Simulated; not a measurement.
# Bi2Zn2S8Li4, a composed functional: a self-consistent calculation at fixed positions

Program: an electronic-structure code (development build), plane waves with its own PAW datasets. The cell is a known structure type with other elements put in, at an estimated volume, with no exact symmetry. It was generated, and needn't be a real material.

## Input

Lengths are in Å, energies in eV and positions fractional. Keys for the starting density, mixing and convergence are left out.

```yaml
crystal:
  lattice:
    - [6.51976134, -0.02570557, -0.02461087]
    - [-0.02699576, 6.80227805, -0.01209892]
    - [-0.13139696, -0.01412293, 8.238081]
  atoms:
    - { symbol: Bi, position: [0.799383, 0.344575, 0.029872] }
    - { symbol: Bi, position: [0.332186, 0.671652, 0.547408] }
    - { symbol: Zn, position: [0.341297, 0.180749, 0.761518] }
    - { symbol: Zn, position: [0.817723, 0.840459, 0.254063] }
    - { symbol: S, position: [0.151726, 0.32853, 0.029912] }
    - { symbol: S, position: [0.687443, 0.673435, 0.504006] }
    - { symbol: S, position: [0.67846, 0.157942, 0.772491] }
    - { symbol: S, position: [0.179379, 0.812554, 0.286679] }
    - { symbol: S, position: [0.699399, 0.658124, 0.025199] }
    - { symbol: S, position: [0.212081, 0.357622, 0.525578] }
    - { symbol: S, position: [0.699601, 0.161945, 0.254006] }
    - { symbol: S, position: [0.189682, 0.825419, 0.745889] }
    - { symbol: Li, position: [0.311375, 0.167171, 0.277473] }
    - { symbol: Li, position: [0.784914, 0.818168, 0.783947] }
    - { symbol: Li, position: [0.298494, 0.677805, 0.002521] }
    - { symbol: Li, position: [0.818349, 0.32965, 0.50965] }
kpoints:
  mp_grid: { grid: [3, 3, 3], shift: [0.5, 0.5, 0.5] }
magnetization:
  spin_polarized: false
scf:
  occupations: { method: cold, width: 0.0118 }
  lower_state_search: "off"
hamiltonian:
  pseudopotentials: { kind: paw }
  xc: { exchange: { rpbe: 0.15, b88: 0.85 }, correlation: pbe }
basis:
  ecutwfc: 420
```

## Result

- Free energy: -39599.4726 eV per cell, -2474.9670 eV per atom (its zero depends on the PAW datasets)
- Energy extrapolated to zero smearing: -39599.4726 eV per cell
- Valence electrons: 114
- k-points at the start of the run: 14
- Spin: not polarised

Electrons near each atom are the smooth valence density's integral over a sphere (radii in Å: Bi 1.40, Zn 1.40, S 1.32, Li 1.40). The spheres may overlap, only waves up to 11 Å⁻¹ are summed, and the values aren't ionic charges.

| Atom | Electrons |
|---|---|
| Bi 1 | 13.26 |
| Bi 2 | 13.31 |
| Zn 3 | 11.19 |
| Zn 4 | 11.28 |
| S 5 | 5.43 |
| S 6 | 5.42 |
| S 7 | 5.41 |
| S 8 | 5.34 |
| S 9 | 5.58 |
| S 10 | 5.50 |
| S 11 | 5.49 |
| S 12 | 5.58 |
| Li 13 | 2.64 |
| Li 14 | 2.77 |
| Li 15 | 2.61 |
| Li 16 | 2.62 |

Long-wave Fourier components of the smooth valence density, as its integral over the cell times exp(-iG·r), in electrons:

| h k l | d, Å | Re | Im |
|---|---|---|---|
| 0 0 1 | 8.238 | 0.16 | 0.66 |
| 0 1 0 | 6.802 | -3.70 | 1.05 |
| 1 0 0 | 6.518 | -3.00 | 2.42 |
| 0 1 -1 | 5.254 | -10.4 | -16.4 |
| 0 1 1 | 5.236 | 8.95 | -18.6 |
| 1 0 -1 | 5.161 | -11.3 | 30.0 |
| 1 0 1 | 5.063 | 27.4 | 6.55 |
| 1 -1 0 | 4.725 | -2.76 | 0.21 |
| 1 1 0 | 4.688 | 1.87 | 2.01 |
| 1 -1 -1 | 4.120 | -9.10 | -4.93 |
| 0 0 2 | 4.119 | -1.05 | -7.58 |
| 1 1 -1 | 4.104 | -7.66 | -5.14 |
| 1 -1 1 | 4.078 | 0.79 | -13.1 |
| 1 1 1 | 4.045 | -0.99 | -9.14 |

This state isn't known to be the ground state.
